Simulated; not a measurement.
# O2GaAs, a composed functional: a self-consistent calculation at fixed positions

Program: an electronic-structure code (development build), plane waves with its own PAW datasets. The cell is a known structure type with other elements put in, at an estimated volume. It was generated, and needn't be a real material.

## Input

Lengths are in Å, energies in eV and positions fractional. Keys for the starting density, mixing and convergence are left out.

```yaml
crystal:
  lattice:
    - [3.139258, 0.0, 0.0]
    - [-1.569629, 2.718677, 0.0]
    - [-1.569629, 0.906226, 5.199567]
  atoms:
    - { symbol: O, position: [0.2417, 0.7583, 0.7251] }
    - { symbol: O, position: [0.7583, 0.2417, 0.2749] }
    - { symbol: Ga, position: [0.5, 0.5, 0.5] }
    - { symbol: As, position: [0.0, 0.0, 0.0] }
kpoints:
  mp_grid: { grid: [7, 7, 4], shift: [0.5, 0.5, 0.0] }
magnetization:
  spin_polarized: false
scf:
  occupations: { method: fermi_dirac }
  lower_state_search: "off"
hamiltonian:
  pseudopotentials: { kind: paw }
  xc: { exchange: { rpw86: 0.73, pbe: 0.27 }, correlation: lda }
basis:
  ecutwfc: 420
```

## Result

- Free energy: -9910.9574 eV per cell, -2477.7394 eV per atom (its zero depends on the PAW datasets)
- Energy extrapolated to zero smearing: -9910.9363 eV per cell
- Valence electrons: 40
- k-points at the start of the run: 60
- Spin: not polarised

Electrons near each atom are the smooth valence density's integral over a sphere (radii in Å: O 0.95, Ga 1.40, As 1.40). The spheres may overlap, only waves up to 11 Å⁻¹ are summed, and the values aren't ionic charges.

| Atom | Electrons |
|---|---|
| O 1 | 5.68 |
| O 2 | 5.68 |
| Ga 3 | 12.29 |
| As 4 | 13.94 |

Long-wave Fourier components of the smooth valence density, as its integral over the cell times exp(-iG·r), in electrons:

| h k l | d, Å | Re | Im |
|---|---|---|---|
| 0 0 1 | 5.200 | -0.11 | 0.00 |
| 0 1 0 | 2.678 | 1.15 | 0.00 |
| 1 0 0 | 2.678 | 1.15 | 0.00 |
| 1 -1 -1 | 2.678 | 1.15 | 0.00 |
| 0 0 2 | 2.600 | 9.80 | 0.00 |
| 0 1 1 | 2.567 | 9.26 | 0.00 |
| 1 0 -1 | 2.567 | 9.26 | 0.00 |
| 1 -1 0 | 2.567 | 9.26 | 0.00 |
| 0 1 -1 | 2.230 | 22.4 | 0.00 |
| 1 0 1 | 2.230 | 22.4 | 0.00 |
| 1 -1 -2 | 2.230 | 22.4 | 0.00 |
| 1 0 -2 | 2.050 | 1.88 | 0.00 |
| 0 1 2 | 2.050 | 1.88 | 0.00 |
| 1 -1 1 | 2.050 | 1.88 | 0.00 |

This state isn't known to be the ground state.
